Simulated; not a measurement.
# ZrP, a composed functional: a self-consistent calculation at fixed positions

Program: an electronic-structure code (development build), plane waves with its own PAW datasets. The cell is a known structure type with other elements put in, at an estimated volume. It was generated, and needn't be a real material.

## Input

Lengths are in Å, energies in eV and positions fractional. Keys for the starting density, mixing and convergence are left out.

```yaml
crystal:
  lattice:
    - [0.0, 2.694136, 2.694136]
    - [2.694136, 0.0, 2.694136]
    - [2.694136, 2.694136, 0.0]
  atoms:
    - { symbol: Zr, position: [0.0, 0.0, 0.0] }
    - { symbol: P, position: [0.5, 0.5, 0.5] }
kpoints:
  mp_grid: { grid: [4, 4, 4], shift: [0, 0, 0] }
magnetization:
  spin_polarized: false
scf:
  occupations: { method: fermi_dirac }
hamiltonian:
  pseudopotentials: { kind: paw }
  xc: { exchange: pbesol, correlation: pbesol, exx: { coeff: 0.154 } }
basis:
  ecutwfc: 420
```

## Result

The hybrid ran on the mesh above. Its free energy and density were then corrected to a 6×6×6 mesh, by adding the change that a PBEsol run showed between the two meshes.

- Free energy: -4885.5364 eV per cell, -2442.7682 eV per atom (its zero depends on the PAW datasets)
- Valence electrons: 17
- k-points at the start of the run: 8
- Spin: not polarised

Electrons near each atom are the smooth valence density's integral over a sphere (radii in Å: Zr 1.40, P 1.39). The spheres may overlap, only waves up to 11 Å⁻¹ are summed, and the values aren't ionic charges.

| Atom | Electrons |
|---|---|
| Zr 1 | 9.96 |
| P 2 | 4.76 |

Long-wave Fourier components of the smooth valence density, as its integral over the cell times exp(-iG·r), in electrons:

| h k l | d, Å | Re | Im |
|---|---|---|---|
| 0 0 1 | 3.111 | 4.13 | 0.00 |
| 0 1 0 | 3.111 | 4.13 | 0.00 |
| 1 0 0 | 3.111 | 4.13 | 0.00 |
| 1 1 1 | 3.111 | 4.13 | 0.00 |
| 0 1 1 | 2.694 | 6.44 | 0.00 |
| 1 0 1 | 2.694 | 6.44 | 0.00 |
| 1 1 0 | 2.694 | 6.44 | 0.00 |
| 0 1 -1 | 1.905 | 3.01 | 0.00 |
| 1 0 -1 | 1.905 | 3.01 | 0.00 |
| 1 1 2 | 1.905 | 3.01 | 0.00 |
| 1 2 1 | 1.905 | 3.01 | 0.00 |
| 1 -1 0 | 1.905 | 3.01 | 0.00 |
| 2 1 1 | 1.905 | 3.01 | 0.00 |
| 0 1 2 | 1.625 | 2.05 | 0.00 |

This state isn't known to be the ground state.
